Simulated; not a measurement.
# Cu2S6Nb2Mo2, LDA: a self-consistent calculation at fixed positions

Program: an electronic-structure code (development build), plane waves with its own PAW datasets. The cell is a slab in vacuum. It was generated, and needn't be a real material.

## Input

Lengths are in Å, energies in eV and positions fractional. Keys for the starting density, mixing and convergence are left out.

```yaml
crystal:
  lattice:
    - [7.857097, 0.0, 0.0]
    - [0.163583, 4.476433, 0.0]
    - [0.0, 0.0, 22.96446161]
  atoms:
    - { symbol: Cu, position: [0.093569, 0.510251, 0.61824223] }
    - { symbol: Cu, position: [0.3857, 0.846157, 0.52164808] }
    - { symbol: S, position: [0.686993, 0.764177, 0.50597411] }
    - { symbol: S, position: [0.803837, 0.452613, 0.62986287] }
    - { symbol: S, position: [0.128591, 0.817274, 0.53520797] }
    - { symbol: S, position: [0.41642, 0.558445, 0.61427702] }
    - { symbol: Nb, position: [0.941088, 0.832089, 0.46609387] }
    - { symbol: Nb, position: [0.261096, 0.30579, 0.37708336] }
    - { symbol: S, position: [0.958029, 0.323266, 0.44194942] }
    - { symbol: S, position: [0.197887, 0.785978, 0.39519401] }
    - { symbol: Mo, position: [0.764886, 0.86333, 0.37013713] }
    - { symbol: Mo, position: [0.402236, 0.286485, 0.4746539] }
kpoints:
  mp_grid: { grid: [3, 4, 1], shift: [0.0, 0.0, 0.0] }
magnetization:
  spin_polarized: false
scf:
  occupations: { method: cold, width: 0.2854 }
  lower_state_search: "off"
hamiltonian:
  pseudopotentials: { kind: paw }
  xc: lda
efield:
  axis: 3
  dipole_correction: true
basis:
  ecutwfc: 420
```

## Result

- Free energy: -36884.2081 eV per cell, -3073.6840 eV per atom (its zero depends on the PAW datasets)
- Energy extrapolated to zero smearing: -36884.2000 eV per cell
- Valence electrons: 128
- k-points at the start of the run: 7
- Spin: not polarised

Electrons near each atom are the smooth valence density's integral over a sphere (radii in Å: Cu 1.40, S 1.32, Nb 1.40, Mo 1.40). The spheres may overlap, only waves up to 11 Å⁻¹ are summed, and the values aren't ionic charges.

| Atom | Electrons |
|---|---|
| Cu 1 | 18.25 |
| Cu 2 | 19.08 |
| S 3 | 5.28 |
| S 4 | 4.90 |
| S 5 | 5.66 |
| S 6 | 4.95 |
| Nb 7 | 12.05 |
| Nb 8 | 11.49 |
| S 9 | 5.50 |
| S 10 | 5.56 |
| Mo 11 | 12.19 |
| Mo 12 | 12.46 |

Long-wave Fourier components of the smooth valence density, as its integral over the cell times exp(-iG·r), in electrons:

| h k l | d, Å | Re | Im |
|---|---|---|---|
| 0 0 1 | 22.965 | -108 | -4.49 |
| 0 0 2 | 11.482 | 59.7 | 6.48 |
| 1 0 0 | 7.852 | 7.89 | -24.2 |
| 0 0 3 | 7.655 | -11.2 | -5.77 |
| 1 0 1 | 7.430 | 1.81 | 25.4 |
| 1 0 -1 | 7.430 | -8.85 | 18.4 |
| 1 0 2 | 6.481 | -15.7 | -19.1 |
| 1 0 -2 | 6.481 | 1.40 | -12.1 |
| 0 0 4 | 5.741 | -13.5 | 4.30 |
| 1 0 3 | 5.481 | 27.0 | 5.99 |
| 1 0 -3 | 5.481 | 9.62 | 8.72 |
| 1 0 4 | 4.634 | -30.6 | 9.08 |
| 1 0 -4 | 4.634 | -17.8 | -9.54 |
| 0 0 5 | 4.593 | 8.46 | -3.94 |

This state isn't known to be the ground state.
